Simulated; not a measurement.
# C2Cu3K3, PBE: a self-consistent calculation at fixed positions

Program: an electronic-structure code (development build), plane waves with its own PAW datasets. The cell is a known structure type with other elements put in, at an estimated volume. It was generated, and needn't be a real material.

## Input

Lengths are in Å, energies in eV and positions fractional. Keys for the starting density, mixing and convergence are left out.

```yaml
crystal:
  lattice:
    - [2.718415, 4.708428, 0.0]
    - [-2.718415, 4.708428, 0.0]
    - [0.0, -3.138952, 6.314451]
  atoms:
    - { symbol: C, position: [0.7434, 0.7434, 0.2302] }
    - { symbol: C, position: [0.2566, 0.2566, 0.7698] }
    - { symbol: Cu, position: [0.5, 0.5, 0.0] }
    - { symbol: Cu, position: [0.0, 0.5, 0.0] }
    - { symbol: Cu, position: [0.5, 0.0, 0.0] }
    - { symbol: K, position: [0.5, 0.5, 0.5] }
    - { symbol: K, position: [0.0925, 0.0925, 0.2775] }
    - { symbol: K, position: [0.9075, 0.9075, 0.7225] }
kpoints:
  mp_grid: { grid: [4, 4, 3], shift: [0.0, 0.0, 0.5] }
magnetization:
  spin_polarized: false
scf:
  occupations: { method: fermi_dirac }
  lower_state_search: "off"
hamiltonian:
  pseudopotentials: { kind: paw }
  xc: pbe
total_charge: -2
basis:
  ecutwfc: 420
```

## Result

- Free energy: -24969.9603 eV per cell, -3121.2450 eV per atom (its zero depends on the PAW datasets)
- Energy extrapolated to zero smearing: -24969.9541 eV per cell
- Valence electrons: 94
- k-points at the start of the run: 17
- Spin: not polarised

Electrons near each atom are the smooth valence density's integral over a sphere (radii in Å: C 1.06, Cu 1.40, K 1.40). The spheres may overlap, only waves up to 11 Å⁻¹ are summed, and the values aren't ionic charges.

| Atom | Electrons |
|---|---|
| C 1 | 3.49 |
| C 2 | 3.49 |
| Cu 3 | 18.73 |
| Cu 4 | 18.73 |
| Cu 5 | 18.73 |
| K 6 | 7.87 |
| K 7 | 7.99 |
| K 8 | 7.99 |

Long-wave Fourier components of the smooth valence density, as its integral over the cell times exp(-iG·r), in electrons:

| h k l | d, Å | Re | Im |
|---|---|---|---|
| 0 0 1 | 6.314 | 44.1 | 0.00 |
| 0 1 0 | 4.569 | -12.5 | 0.00 |
| 1 0 0 | 4.569 | -12.5 | 0.00 |
| 1 1 -1 | 4.569 | -12.5 | 0.00 |
| 0 1 -1 | 4.216 | -11.5 | 0.00 |
| 1 0 -1 | 4.216 | -11.5 | 0.00 |
| 1 1 0 | 4.216 | -11.5 | 0.00 |
| 1 1 -2 | 3.339 | -12.0 | 0.00 |
| 0 1 1 | 3.339 | -12.0 | 0.00 |
| 1 0 1 | 3.339 | -12.0 | 0.00 |
| 0 0 2 | 3.157 | 34.9 | 0.00 |
| 0 1 -2 | 2.952 | -29.7 | 0.00 |
| 1 0 -2 | 2.952 | -29.7 | 0.00 |
| 1 1 1 | 2.952 | -29.7 | 0.00 |

This state isn't known to be the ground state.
